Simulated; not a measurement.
# Ir2O4, LDA +U with spin-orbit coupling: a self-consistent calculation at fixed positions

Program: an electronic-structure code (development build), plane waves with its own PAW datasets. The cell is a known structure type with other elements put in, at an estimated volume. It was generated, and needn't be a real material.

## Input

Lengths are in Å, energies in eV and positions fractional. Keys for the starting density, mixing and convergence are left out.

```yaml
crystal:
  lattice:
    - [4.68518317, 0.0, 0.0]
    - [0.0, 4.68518317, 0.0]
    - [0.0, 0.0, 3.07981301]
  atoms:
    - { symbol: Ir, position: [0.0, 0.0, 0.0] }
    - { symbol: Ir, position: [0.5, 0.5, 0.5] }
    - { symbol: O, position: [0.304, 0.304, 0.0] }
    - { symbol: O, position: [0.696, 0.696, 0.0] }
    - { symbol: O, position: [0.804, 0.196, 0.5] }
    - { symbol: O, position: [0.196, 0.804, 0.5] }
kpoints:
  mp_grid: { grid: [4, 4, 6], shift: [0.0, 0.0, 0.0] }
magnetization:
  noncollinear: true
  spin_orbit: true
scf:
  occupations: { method: fermi_dirac }
hamiltonian:
  pseudopotentials: { kind: paw_fr }
  xc: lda
  hubbard:
    projectors: all-electron-ortho-atomic
    sites: [{ species: Ir, l: d, u_eff: 1.24 }]
    double_counting: amf
basis:
  ecutwfc: 420
```

## Result

- Free energy: -25604.8428 eV per cell, -4267.4738 eV per atom (its zero depends on the PAW datasets)
- Energy extrapolated to zero smearing: -25604.7933 eV per cell
- Valence electrons: 58
- k-points at the start of the run: 24
- Spin: spinor wavefunctions, with every site's spin moment under 0.01 μB

Electrons near each atom are the smooth valence density's integral over a sphere (radii in Å: Ir 1.40, O 0.95). The spheres may overlap, only waves up to 11 Å⁻¹ are summed, and the values aren't ionic charges.

| Atom | Electrons |
|---|---|
| Ir 1 | 16.35 |
| Ir 2 | 16.35 |
| O 3 | 5.70 |
| O 4 | 5.70 |
| O 5 | 5.70 |
| O 6 | 5.70 |

Eigenvalues of the Hubbard occupation matrices (spin and orbital together):

- Ir 1 5d: 0.41 0.41 0.43 0.43 0.77 0.77 0.93 0.93 0.97 0.97
- Ir 2 5d: 0.41 0.41 0.43 0.43 0.77 0.77 0.93 0.93 0.97 0.97

Long-wave Fourier components of the smooth valence density, as its integral over the cell times exp(-iG·r), in electrons:

| h k l | d, Å | Re | Im |
|---|---|---|---|
| 1 1 0 | 3.313 | 23.2 | 0.00 |
| 1 -1 0 | 3.313 | 23.2 | 0.00 |
| 0 1 1 | 2.574 | 11.4 | 0.00 |
| 0 1 -1 | 2.574 | 11.4 | 0.00 |
| 1 0 1 | 2.574 | 11.4 | 0.00 |
| 1 0 -1 | 2.574 | 11.4 | 0.00 |
| 0 2 0 | 2.343 | 3.65 | 0.00 |
| 2 0 0 | 2.343 | 3.65 | 0.00 |
| 1 1 1 | 2.256 | -12.2 | 0.00 |
| 1 1 -1 | 2.256 | -12.2 | 0.00 |
| 1 -1 1 | 2.256 | 12.2 | 0.00 |
| 1 -1 -1 | 2.256 | 12.2 | 0.00 |
| 1 2 0 | 2.095 | 7.51 | 0.00 |
| 1 -2 0 | 2.095 | -7.51 | 0.00 |

This state isn't known to be the ground state.
